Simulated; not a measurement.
# B2YCo3, a composed functional: a self-consistent calculation at fixed positions

Program: an electronic-structure code (development build), plane waves with its own PAW datasets. The cell matches entry 1510629 of the Crystallography Open Database, at 1.005 times its volume per atom.

## Input

Lengths are in Å, energies in eV and positions fractional. Keys for the starting density, mixing and convergence are left out.

```yaml
crystal:
  lattice:
    - [5.04190663, 0.0, 0.0]
    - [-2.52095332, 4.36642338, 0.0]
    - [0.0, 0.0, 3.04337619]
  atoms:
    - { symbol: B, position: [0.3333, 0.6667, 0.0] }
    - { symbol: B, position: [0.6666, 0.3333, 0.0] }
    - { symbol: "Y", position: [0.0, 0.0, 0.0] }
    - { symbol: Co, position: [0.5, 0.0, 0.5] }
    - { symbol: Co, position: [0.5, 0.5, 0.5] }
    - { symbol: Co, position: [0.0, 0.5, 0.5] }
kpoints:
  mp_grid: { grid: [4, 4, 6], shift: [0.0, 0.0, 0.5] }
magnetization:
  spin_polarized: false
scf:
  occupations: { method: fermi_dirac }
  lower_state_search: "off"
hamiltonian:
  pseudopotentials: { kind: paw }
  xc: { exchange: rpw86, correlation: lyp }
basis:
  ecutwfc: 420
```

## Result

- Free energy: -19663.4093 eV per cell, -3277.2349 eV per atom (its zero depends on the PAW datasets)
- Energy extrapolated to zero smearing: -19663.3474 eV per cell
- Valence electrons: 68
- k-points at the start of the run: 21
- Spin: not polarised

Electrons near each atom are the smooth valence density's integral over a sphere (radii in Å: B 1.15, Y 1.40, Co 1.39). The spheres may overlap, only waves up to 11 Å⁻¹ are summed, and the values aren't ionic charges.

| Atom | Electrons |
|---|---|
| B 1 | 2.98 |
| B 2 | 2.98 |
| Y 3 | 8.97 |
| Co 4 | 17.29 |
| Co 5 | 17.29 |
| Co 6 | 17.29 |

Long-wave Fourier components of the smooth valence density, as its integral over the cell times exp(-iG·r), in electrons:

| h k l | d, Å | Re | Im |
|---|---|---|---|
| 0 1 0 | 4.366 | -9.28 | 0.00 |
| 1 0 0 | 4.366 | -9.28 | 0.00 |
| 1 -1 0 | 4.366 | -9.28 | 0.00 |
| 0 0 1 | 3.043 | -30.0 | 0.00 |
| 1 1 0 | 2.521 | -5.28 | 0.00 |
| 1 -2 0 | 2.521 | -5.28 | 0.00 |
| 2 -1 0 | 2.521 | -5.28 | 0.00 |
| 0 1 1 | 2.497 | 14.5 | 0.00 |
| 0 1 -1 | 2.497 | 14.5 | 0.00 |
| 1 0 1 | 2.497 | 14.5 | 0.00 |
| 1 0 -1 | 2.497 | 14.5 | 0.00 |
| 1 -1 1 | 2.497 | 14.5 | 0.00 |
| 1 -1 -1 | 2.497 | 14.5 | 0.00 |
| 0 2 0 | 2.183 | 33.4 | 0.00 |

This state isn't known to be the ground state.
